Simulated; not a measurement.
# RbO3Ce, HSE06: a self-consistent calculation at fixed positions

Program: an electronic-structure code (development build), plane waves with its own PAW datasets. The cell is a known structure type with other elements put in, at an estimated volume. It was generated, and needn't be a real material.

## Input

Lengths are in Å, energies in eV and positions fractional. Keys for the starting density, mixing and convergence are left out.

```yaml
crystal:
  lattice:
    - [4.442875, 0.0, 0.0]
    - [0.0, 4.442875, 0.0]
    - [0.0, 0.0, 4.442875]
  atoms:
    - { symbol: Rb, position: [0.5, 0.5, 0.5] }
    - { symbol: O, position: [0.5, 0.0, 0.0] }
    - { symbol: O, position: [0.0, 0.5, 0.0] }
    - { symbol: O, position: [0.0, 0.0, 0.5] }
    - { symbol: Ce, position: [0.0, 0.0, 0.0], spin: 1.0 }
kpoints:
  mp_grid: { grid: [4, 4, 4], shift: [0, 0, 0] }
magnetization:
  spin_polarized: true
scf:
  occupations: { method: fermi_dirac, width: 0.0705 }
hamiltonian:
  pseudopotentials: { kind: paw }
  xc: hse06
basis:
  ecutwfc: 420
```

## Result

- Free energy: -11553.6673 eV per cell, -2310.7335 eV per atom (its zero depends on the PAW datasets)
- Energy extrapolated to zero smearing: -11553.6575 eV per cell
- Valence electrons: 39
- k-points at the start of the run: 10
- Spin: collinear
- Total spin moment of the cell: about 1.0 μB

Electrons near each atom are the smooth valence density's integral over a sphere (radii in Å: Rb 1.40, O 0.95, Ce 1.40). The spheres may overlap, only waves up to 11 Å⁻¹ are summed, and the values aren't ionic charges. The spin moments are the program's own, from other spheres that don't overlap.

| Atom | Electrons | Spin moment, μB |
|---|---|---|
| Rb 1 | 7.48 | -0.01 |
| O 2 | 5.62 | 0.32 |
| O 3 | 5.62 | 0.32 |
| O 4 | 5.62 | 0.32 |
| Ce 5 | 9.48 | 0.08 |

Long-wave Fourier components of the smooth valence density, as its integral over the cell times exp(-iG·r), in electrons:

| h k l | d, Å | Re | Im |
|---|---|---|---|
| 0 0 1 | 4.443 | 6.57 | 0.00 |
| 0 1 0 | 4.443 | 6.57 | 0.00 |
| 1 0 0 | 4.443 | 6.57 | 0.00 |
| 0 1 1 | 3.142 | 4.52 | 0.00 |
| 0 1 -1 | 3.142 | 4.52 | 0.00 |
| 1 0 1 | 3.142 | 4.52 | 0.00 |
| 1 0 -1 | 3.142 | 4.52 | 0.00 |
| 1 1 0 | 3.142 | 4.52 | 0.00 |
| 1 -1 0 | 3.142 | 4.52 | 0.00 |
| 1 1 1 | 2.565 | -12.0 | 0.00 |
| 1 1 -1 | 2.565 | -12.0 | 0.00 |
| 1 -1 1 | 2.565 | -12.0 | 0.00 |
| 1 -1 -1 | 2.565 | -12.0 | 0.00 |
| 0 0 2 | 2.221 | 15.0 | 0.00 |

This state isn't known to be the ground state. A hybrid can settle in a wrong state on a partly filled d or f shell, so these values are doubtful.
